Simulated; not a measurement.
# CoO2H2, a composed functional: a self-consistent calculation at fixed positions

Program: an electronic-structure code (development build), plane waves with its own PAW datasets. The cell is a crystal's, with a point defect. It was generated, and needn't be a real material.

## Input

Lengths are in Å, energies in eV and positions fractional. Keys for the starting density, mixing and convergence are left out.

```yaml
crystal:
  lattice:
    - [3.20055, 0.075051, -0.049959]
    - [-1.535279, 2.741995, 0.023631]
    - [-0.072962, -0.002275, 4.782897]
  atoms:
    - { symbol: Co, position: [0.007161, 0.012112, 0.001863] }
    - { symbol: O, position: [0.325885, 0.634775, 0.219308] }
    - { symbol: H, position: [0.676518, 0.340709, 0.778031] }
    - { symbol: H, position: [0.339844, 0.666134, 0.434575] }
    - { symbol: O, position: [0.664188, 0.318631, 0.572827] }
kpoints:
  mp_grid: { grid: [6, 6, 4], shift: [0.5, 0.0, 0.0] }
magnetization:
  spin_polarized: false
scf:
  occupations: { method: fermi_dirac, width: 0.0234 }
  lower_state_search: "off"
hamiltonian:
  pseudopotentials: { kind: paw }
  xc: { exchange: rpw86, correlation: none }
basis:
  ecutwfc: 420
```

## Result

- Free energy: -6276.1505 eV per cell, -1255.2301 eV per atom (its zero depends on the PAW datasets)
- Energy extrapolated to zero smearing: -6276.1466 eV per cell
- Valence electrons: 31
- k-points at the start of the run: 72
- Spin: not polarised

Electrons near each atom are the smooth valence density's integral over a sphere (radii in Å: Co 1.39, O 0.95, H 0.66). The spheres may overlap, only waves up to 11 Å⁻¹ are summed, and the values aren't ionic charges.

| Atom | Electrons |
|---|---|
| Co 1 | 16.19 |
| O 2 | 5.70 |
| H 3 | 1.08 |
| H 4 | 0.87 |
| O 5 | 5.69 |

Long-wave Fourier components of the smooth valence density, as the integral over the cell of the density times exp(-iG·r), in electrons:

| h k l | d, Å | Re | Im |
|---|---|---|---|
| 0 0 1 | 4.781 | 10.3 | -2.60 |
| 1 0 0 | 2.829 | 7.50 | -0.56 |
| 0 1 0 | 2.777 | 6.96 | -1.65 |
| 1 -1 0 | 2.716 | 7.56 | 0.75 |
| 1 0 -1 | 2.464 | 18.1 | -4.29 |
| 1 0 1 | 2.406 | 7.35 | -3.08 |
| 0 1 1 | 2.402 | 16.8 | 3.78 |
| 0 1 -1 | 2.401 | 7.29 | 0.92 |
| 0 0 2 | 2.391 | 9.71 | -4.31 |
| 1 -1 -1 | 2.389 | 7.44 | 3.28 |
| 1 -1 1 | 2.336 | 17.6 | 3.38 |
| 1 0 -2 | 1.851 | 8.32 | 1.59 |
| 1 -1 -2 | 1.818 | 9.81 | -4.00 |
| 0 1 2 | 1.812 | 8.54 | -2.35 |

This state isn't known to be the ground state. Spin polarisation was switched off, and a magnetic state may lie much lower.
